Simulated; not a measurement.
# Ag2Fe2S4, r2SCAN: a self-consistent calculation at fixed positions

Program: an electronic-structure code (development build), plane waves with its own PAW datasets. The cell matches entry 9004979 of the Crystallography Open Database, at 1.000 times its volume per atom.

## Input

Lengths are in Å, energies in eV and positions fractional. Keys for the starting density, mixing and convergence are left out.

```yaml
crystal:
  lattice:
    - [0.0, 5.438086, 0.0]
    - [5.438086, 0.0, 0.0]
    - [2.719043, 2.719043, -5.424933]
  atoms:
    - { symbol: Ag, position: [0.0, 0.0, 0.0] }
    - { symbol: Ag, position: [0.75, 0.25, 0.5] }
    - { symbol: Fe, position: [0.5, 0.5, 0.0] }
    - { symbol: Fe, position: [0.25, 0.75, 0.5] }
    - { symbol: S, position: [0.375, 0.4107, 0.75] }
    - { symbol: S, position: [0.5893, 0.125, 0.25] }
    - { symbol: S, position: [0.875, 0.8393, 0.75] }
    - { symbol: S, position: [0.1607, 0.625, 0.25] }
kpoints:
  mp_grid: { grid: [4, 4, 4], shift: [0.0, 0.0, 0.0] }
magnetization:
  spin_polarized: false
scf:
  occupations: { method: fermi_dirac }
  lower_state_search: "off"
hamiltonian:
  pseudopotentials: { kind: paw }
  xc: r2scan
basis:
  ecutwfc: 500
```

## Result

- Free energy: -27803.2082 eV per cell, -3475.4010 eV per atom (its zero depends on the PAW datasets)
- Energy extrapolated to zero smearing: -27803.0921 eV per cell
- Valence electrons: 94
- k-points at the start of the run: 13
- Spin: not polarised

Electrons near each atom are the smooth valence density's integral over a sphere (radii in Å: Ag 1.40, Fe 1.40, S 1.32). The spheres may overlap, only waves up to 11 Å⁻¹ are summed, and the values aren't ionic charges.

| Atom | Electrons |
|---|---|
| Ag 1 | 18.14 |
| Ag 2 | 18.14 |
| Fe 3 | 15.83 |
| Fe 4 | 15.83 |
| S 5 | 5.46 |
| S 6 | 5.46 |
| S 7 | 5.46 |
| S 8 | 5.46 |

Long-wave Fourier components of the smooth valence density, as its integral over the cell times exp(-iG·r), in electrons:

| h k l | d, Å | Re | Im |
|---|---|---|---|
| 0 1 0 | 4.862 | 0.81 | -0.81 |
| 0 1 1 | 4.862 | 0.81 | 0.81 |
| 1 0 0 | 4.862 | 0.81 | 0.81 |
| 1 0 1 | 4.862 | 0.81 | -0.81 |
| 1 1 0 | 3.137 | 49.3 | 10.9 |
| 1 1 2 | 3.137 | 49.3 | -10.9 |
| 1 -1 1 | 3.137 | 49.3 | 10.9 |
| 1 -1 -1 | 3.137 | 49.3 | -10.9 |
| 0 1 2 | 3.011 | 2.11 | -2.11 |
| 0 1 -1 | 3.011 | 2.11 | 2.11 |
| 1 0 2 | 3.011 | 2.11 | 2.11 |
| 1 0 -1 | 3.011 | 2.11 | -2.11 |
| 0 2 1 | 2.719 | 36.8 | 0.00 |
| 2 0 1 | 2.719 | 36.8 | 0.00 |

This state isn't known to be the ground state.
